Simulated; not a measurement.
# LuKS2, HSE06 with spin-orbit coupling: a self-consistent calculation at fixed positions

Program: an electronic-structure code (development build), plane waves with its own PAW datasets. The cell is strained, with displaced atoms. It was generated, and needn't be a real material.

## Input

Lengths are in Å, energies in eV and positions fractional. Keys for the starting density, mixing and convergence are left out.

```yaml
crystal:
  lattice:
    - [3.911449, 0.0002, -0.021574]
    - [-1.955551, 3.377884, 0.008398]
    - [-1.995494, 1.120802, 7.195713]
  atoms:
    - { symbol: Lu, position: [0.478047, 0.482967, 0.491789] }
    - { symbol: K, position: [0.988411, 0.010647, 0.986696] }
    - { symbol: S, position: [0.233182, 0.771311, 0.702891] }
    - { symbol: S, position: [0.777002, 0.243332, 0.299769] }
kpoints:
  mp_grid: { grid: [3, 3, 2], shift: [0, 0, 0] }
magnetization:
  noncollinear: true
  spin_orbit: true
scf:
  occupations: { method: fermi_dirac, width: 0.034 }
hamiltonian:
  pseudopotentials: { kind: paw_fr }
  xc: hse06
basis:
  ecutwfc: 420
```

## Result

The hybrid ran on the mesh above. Its free energy and density were then corrected to a 5×5×3 mesh, by adding the change that a PBE run showed between the two meshes.

- Free energy: -18085.1341 eV per cell, -4521.2835 eV per atom (its zero depends on the PAW datasets)
- Valence electrons: 46
- k-points at the start of the run: 10
- Spin: spinor wavefunctions, with every site's spin moment under 0.01 μB

Electrons near each atom are the smooth valence density's integral over a sphere (radii in Å: Lu 1.40, K 1.40, S 1.32). The spheres may overlap, only waves up to 11 Å⁻¹ are summed, and the values aren't ionic charges.

| Atom | Electrons |
|---|---|
| Lu 1 | 22.86 |
| K 2 | 7.88 |
| S 3 | 5.46 |
| S 4 | 5.50 |

Long-wave Fourier components of the smooth valence density, as its integral over the cell times exp(-iG·r), in electrons:

| h k l | d, Å | Re | Im |
|---|---|---|---|
| 0 0 1 | 7.185 | -18.3 | -0.48 |
| 0 0 2 | 3.593 | 18.6 | 3.00 |
| 1 -1 -1 | 3.348 | -12.1 | 0.70 |
| 1 0 0 | 3.339 | -11.5 | -2.13 |
| 0 1 0 | 3.338 | -11.9 | -2.34 |
| 1 0 -1 | 3.239 | 17.2 | 1.64 |
| 0 1 1 | 3.222 | 17.1 | 3.25 |
| 1 -1 0 | 3.221 | 17.2 | 1.22 |
| 1 -1 -2 | 2.878 | 26.3 | -1.19 |
| 0 1 -1 | 2.864 | 26.1 | 0.03 |
| 1 0 1 | 2.853 | 25.6 | 3.68 |
| 1 0 -2 | 2.676 | -9.55 | -1.02 |
| 0 1 2 | 2.657 | -9.01 | -3.04 |
| 1 -1 1 | 2.651 | -9.35 | -0.31 |

This state isn't known to be the ground state.
